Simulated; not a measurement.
# Si4Re4La2, PBEsol: a self-consistent calculation at fixed positions

Program: an electronic-structure code (development build), plane waves with its own PAW datasets. The cell is strained, with displaced atoms. It was generated, and needn't be a real material.

## Input

Lengths are in Å, energies in eV and positions fractional. Keys for the starting density, mixing and convergence are left out.

```yaml
crystal:
  lattice:
    - [0.007445, 4.03312, -0.023253]
    - [4.104083, 0.007608, 0.013197]
    - [2.022991, 2.079371, -10.282705]
  atoms:
    - { symbol: Si, position: [0.625853, 0.34904, 0.294123] }
    - { symbol: Si, position: [0.361438, 0.638457, 0.710823] }
    - { symbol: Re, position: [0.957019, 0.712758, 0.578634] }
    - { symbol: Re, position: [0.025569, 0.300132, 0.433487] }
    - { symbol: Re, position: [0.462666, 0.196823, 0.578291] }
    - { symbol: Re, position: [0.527606, 0.744356, 0.427218] }
    - { symbol: La, position: [0.163, 0.915236, 0.174178] }
    - { symbol: La, position: [0.807038, 0.067098, 0.834133] }
    - { symbol: Si, position: [0.718579, 0.498854, 0.069025] }
    - { symbol: Si, position: [0.275157, 0.546821, 0.936978] }
kpoints:
  mp_grid: { grid: [5, 5, 2], shift: [0.5, 0.0, 0.5] }
magnetization:
  spin_polarized: false
scf:
  occupations: { method: fermi_dirac }
  lower_state_search: "off"
hamiltonian:
  pseudopotentials: { kind: paw }
  xc: pbesol
basis:
  ecutwfc: 420
```

## Result

- Free energy: -57761.9327 eV per cell, -5776.1933 eV per atom (its zero depends on the PAW datasets)
- Energy extrapolated to zero smearing: -57761.8694 eV per cell
- Valence electrons: 98
- k-points at the start of the run: 25
- Spin: not polarised

Electrons near each atom are the smooth valence density's integral over a sphere (radii in Å: Si 1.40, Re 1.40, La 1.40). The spheres may overlap, only waves up to 11 Å⁻¹ are summed, and the values aren't ionic charges.

| Atom | Electrons |
|---|---|
| Si 1 | 4.14 |
| Si 2 | 4.16 |
| Re 3 | 14.26 |
| Re 4 | 14.29 |
| Re 5 | 14.27 |
| Re 6 | 14.27 |
| La 7 | 8.36 |
| La 8 | 8.37 |
| Si 9 | 3.62 |
| Si 10 | 3.61 |

Long-wave Fourier components of the smooth valence density, as its integral over the cell times exp(-iG·r), in electrons:

| h k l | d, Å | Re | Im |
|---|---|---|---|
| 0 0 1 | 10.277 | -36.4 | 1.06 |
| 0 0 2 | 5.138 | 19.6 | -1.18 |
| 0 1 0 | 4.029 | 1.83 | 1.93 |
| 0 1 1 | 4.020 | 6.84 | 2.32 |
| 1 0 1 | 3.966 | -2.61 | -0.46 |
| 1 0 0 | 3.949 | 1.79 | 0.87 |
| 0 1 -1 | 3.531 | 2.43 | -1.79 |
| 0 1 2 | 3.511 | -2.64 | -2.95 |
| 1 0 2 | 3.493 | -6.84 | -0.73 |
| 1 0 -1 | 3.458 | 6.45 | 0.37 |
| 0 0 3 | 3.426 | -13.2 | 1.19 |
| 0 1 -2 | 2.914 | -8.24 | 2.05 |
| 1 0 3 | 2.896 | -4.04 | 0.17 |
| 0 1 3 | 2.895 | -6.35 | 4.59 |

This state isn't known to be the ground state.
